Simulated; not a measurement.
# V4O6, PBE: a self-consistent calculation at fixed positions

Program: an electronic-structure code (development build), plane waves with its own PAW datasets. The cell is strained, with displaced atoms. It was generated, and needn't be a real material.

## Input

Lengths are in Å, energies in eV and positions fractional. Keys for the starting density, mixing and convergence are left out.

```yaml
crystal:
  lattice:
    - [5.3925384, -0.07893711, -0.02517066]
    - [3.11963038, 4.29534626, -5.086e-05]
    - [3.14082951, 1.57886502, 4.11116184]
  atoms:
    - { symbol: V, position: [0.09938017, 0.10615693, 0.09523824] }
    - { symbol: V, position: [0.4032087, 0.40058664, 0.38937484] }
    - { symbol: V, position: [0.89474989, 0.91066355, 0.89906474] }
    - { symbol: V, position: [0.59870866, 0.59725035, 0.61266203] }
    - { symbol: O, position: [0.70438402, 0.79446874, 0.25464173] }
    - { symbol: O, position: [0.24958088, 0.69175601, 0.80748321] }
    - { symbol: O, position: [0.80113067, 0.25266209, 0.695812] }
    - { symbol: O, position: [0.29343583, 0.20632359, 0.7528082] }
    - { symbol: O, position: [0.75526053, 0.29843097, 0.19819401] }
    - { symbol: O, position: [0.20015716, 0.75454167, 0.30371186] }
kpoints:
  mp_grid: { grid: [5, 5, 5], shift: [0.5, 0.5, 0.0] }
magnetization:
  spin_polarized: false
scf:
  occupations: { method: gaussian, width: 0.0704 }
  lower_state_search: "off"
hamiltonian:
  pseudopotentials: { kind: paw }
  xc: pbe
basis:
  ecutwfc: 420
```

## Result

- Free energy: -15027.6552 eV per cell, -1502.7655 eV per atom (its zero depends on the PAW datasets)
- Energy extrapolated to zero smearing: -15027.6481 eV per cell
- Valence electrons: 88
- k-points at the start of the run: 63
- Spin: not polarised

Electrons near each atom are the smooth valence density's integral over a sphere (radii in Å: V 1.40, O 0.95). The spheres may overlap, only waves up to 11 Å⁻¹ are summed, and the values aren't ionic charges.

| Atom | Electrons |
|---|---|
| V 1 | 18.02 |
| V 2 | 17.40 |
| V 3 | 17.63 |
| V 4 | 17.76 |
| O 5 | 6.45 |
| O 6 | 6.49 |
| O 7 | 6.77 |
| O 8 | 6.52 |
| O 9 | 6.62 |
| O 10 | 6.58 |

Long-wave Fourier components of the smooth valence density, as its integral over the cell times exp(-iG·r), in electrons:

| h k l | d, Å | Re | Im |
|---|---|---|---|
| 1 1 1 | 4.546 | 0.81 | 0.07 |
| 0 0 1 | 4.120 | 1.04 | 0.32 |
| 1 0 0 | 4.114 | 0.22 | 0.34 |
| 0 1 0 | 4.034 | -0.48 | -1.04 |
| 1 0 1 | 3.639 | 19.7 | -0.30 |
| 0 1 1 | 3.630 | 20.0 | -0.80 |
| 1 1 0 | 3.617 | 20.9 | -0.34 |
| 1 1 2 | 2.690 | -33.0 | 0.13 |
| 2 1 1 | 2.682 | -32.8 | 0.30 |
| 1 2 1 | 2.633 | -32.0 | 0.36 |
| 1 0 -1 | 2.496 | 20.7 | -0.27 |
| 1 -1 0 | 2.464 | 20.9 | 1.11 |
| 0 1 -1 | 2.463 | 20.2 | -0.51 |
| 2 1 2 | 2.317 | 0.62 | -0.54 |

This state isn't known to be the ground state.
